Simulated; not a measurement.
# Ti2O4, PBE: a self-consistent calculation at fixed positions

Program: an electronic-structure code (development build), plane waves with its own PAW datasets. The cell is strained, with displaced atoms. It was generated, and needn't be a real material.

## Input

Lengths are in Å, energies in eV and positions fractional. Keys for the starting density, mixing and convergence are left out.

```yaml
crystal:
  lattice:
    - [-1.938377, 1.77740333, 4.51747386]
    - [1.86981179, -1.95727013, 4.56171361]
    - [1.98020354, 1.99909668, -4.58896665]
  atoms:
    - { symbol: Ti, position: [0.00627924, 0.97966874, 0.99289104] }
    - { symbol: Ti, position: [0.74356276, 0.24986583, 0.49196668] }
    - { symbol: O, position: [0.15900916, 0.14177495, 0.96703425] }
    - { symbol: O, position: [0.93421253, 0.42664726, 0.49478952] }
    - { symbol: O, position: [0.56745526, 0.09235467, 0.51884771] }
    - { symbol: O, position: [0.83588422, 0.81798431, 0.00558606] }
kpoints:
  mp_grid: { grid: [5, 5, 7], shift: [0.0, 0.0, 0.5] }
magnetization:
  spin_polarized: false
scf:
  occupations: { method: fermi_dirac }
  lower_state_search: "off"
hamiltonian:
  pseudopotentials: { kind: paw }
  xc: pbe
basis:
  ecutwfc: 420
```

## Result

- Free energy: -7269.2733 eV per cell, -1211.5456 eV per atom (its zero depends on the PAW datasets)
- Energy extrapolated to zero smearing: -7269.2733 eV per cell
- Valence electrons: 48
- k-points at the start of the run: 88
- Spin: not polarised

Electrons near each atom are the smooth valence density's integral over a sphere (radii in Å: Ti 1.40, O 0.95). The spheres may overlap, only waves up to 11 Å⁻¹ are summed, and the values aren't ionic charges.

| Atom | Electrons |
|---|---|
| Ti 1 | 14.32 |
| Ti 2 | 13.30 |
| O 3 | 6.07 |
| O 4 | 5.95 |
| O 5 | 5.97 |
| O 6 | 6.04 |

Long-wave Fourier components of the smooth valence density, as its integral over the cell times exp(-iG·r), in electrons:

| h k l | d, Å | Re | Im |
|---|---|---|---|
| 1 1 -1 | 4.537 | 1.12 | -0.01 |
| 1 0 -1 | 3.561 | 12.3 | -12.4 |
| 0 1 -1 | 3.533 | 12.7 | 13.2 |
| 0 1 0 | 3.526 | 12.8 | -11.3 |
| 1 0 0 | 3.438 | 12.8 | 11.6 |
| 0 0 1 | 2.724 | -0.03 | 1.05 |
| 1 -1 0 | 2.666 | -0.06 | -2.81 |
| 1 2 -2 | 2.406 | -1.72 | 1.51 |
| 2 1 -2 | 2.394 | -1.40 | -1.37 |
| 1 1 -2 | 2.375 | 1.61 | -0.32 |
| 1 2 -1 | 2.362 | -2.20 | -1.93 |
| 2 1 -1 | 2.317 | -1.29 | 0.88 |
| 0 2 -1 | 2.316 | 3.22 | 0.58 |
| 1 1 0 | 2.297 | 3.85 | 0.55 |

This state isn't known to be the ground state.
